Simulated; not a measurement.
# Ho2Nb2O8, PBE: a self-consistent calculation at fixed positions

Program: an electronic-structure code (development build), plane waves with its own PAW datasets. The cell is strained, with displaced atoms. It was generated, and needn't be a real material.

## Input

Lengths are in Å, energies in eV and positions fractional. Keys for the starting density, mixing and convergence are left out.

```yaml
crystal:
  lattice:
    - [-0.404513, 0.016688, 5.11795]
    - [5.067897, 0.00635, -0.019644]
    - [2.338253, 5.596758, 2.567752]
  atoms:
    - { symbol: Ho, position: [0.901914, 0.110343, 0.22761] }
    - { symbol: Ho, position: [0.122576, 0.871402, 0.774516] }
    - { symbol: Nb, position: [0.345125, 0.610594, 0.290535] }
    - { symbol: Nb, position: [0.667894, 0.417552, 0.688323] }
    - { symbol: O, position: [0.501193, 0.283701, 0.430755] }
    - { symbol: O, position: [0.087671, 0.76918, 0.442835] }
    - { symbol: O, position: [0.49397, 0.704599, 0.560767] }
    - { symbol: O, position: [0.926915, 0.233695, 0.558154] }
    - { symbol: O, position: [0.796885, 0.460429, 0.924885] }
    - { symbol: O, position: [0.267286, 0.12921, 0.92901] }
    - { symbol: O, position: [0.209828, 0.553997, 0.084207] }
    - { symbol: O, position: [0.702343, 0.873733, 0.064213] }
kpoints:
  mp_grid: { grid: [4, 4, 3], shift: [0.0, 0.5, 0.0] }
magnetization:
  spin_polarized: false
scf:
  occupations: { method: methfessel_paxton, width: 0.1162 }
  lower_state_search: "off"
hamiltonian:
  pseudopotentials: { kind: paw }
  xc: pbe
basis:
  ecutwfc: 420
```

## Result

- Free energy: -36290.8820 eV per cell, -3024.2402 eV per atom (its zero depends on the PAW datasets)
- Energy extrapolated to zero smearing: -36290.8625 eV per cell
- Valence electrons: 116
- k-points at the start of the run: 24
- Spin: not polarised

Electrons near each atom are the smooth valence density's integral over a sphere (radii in Å: Ho 1.40, Nb 1.40, O 0.95). The spheres may overlap, only waves up to 11 Å⁻¹ are summed, and the values aren't ionic charges.

| Atom | Electrons |
|---|---|
| Ho 1 | 19.06 |
| Ho 2 | 19.08 |
| Nb 3 | 12.53 |
| Nb 4 | 12.06 |
| O 5 | 5.71 |
| O 6 | 5.88 |
| O 7 | 5.79 |
| O 8 | 5.81 |
| O 9 | 5.70 |
| O 10 | 5.73 |
| O 11 | 5.79 |
| O 12 | 5.76 |

Long-wave Fourier components of the smooth valence density, as the integral over the cell of the density times exp(-iG·r), in electrons:

| h k l | d, Å | Re | Im |
|---|---|---|---|
| 0 0 1 | 5.585 | -1.81 | -0.79 |
| 1 0 1 | 4.663 | 12.4 | -1.01 |
| 1 0 0 | 4.640 | 15.3 | -2.47 |
| 0 1 1 | 4.607 | -0.72 | -0.71 |
| 0 1 0 | 4.597 | 5.04 | 3.00 |
| 1 -1 0 | 3.753 | 1.69 | 0.01 |
| 1 1 1 | 3.454 | 2.37 | -1.01 |
| 1 -1 1 | 3.119 | 42.8 | -1.41 |
| 1 -1 -1 | 3.111 | -37.8 | 3.06 |
| 1 0 2 | 3.020 | -0.68 | 2.86 |
| 0 1 2 | 3.001 | -13.8 | 0.17 |
| 1 0 -1 | 3.001 | 2.21 | -0.65 |
| 0 1 -1 | 2.993 | 12.9 | 2.08 |
| 1 1 2 | 2.946 | -38.1 | -0.72 |

This state isn't known to be the ground state. Spin polarisation was switched off, and a magnetic state may lie much lower.
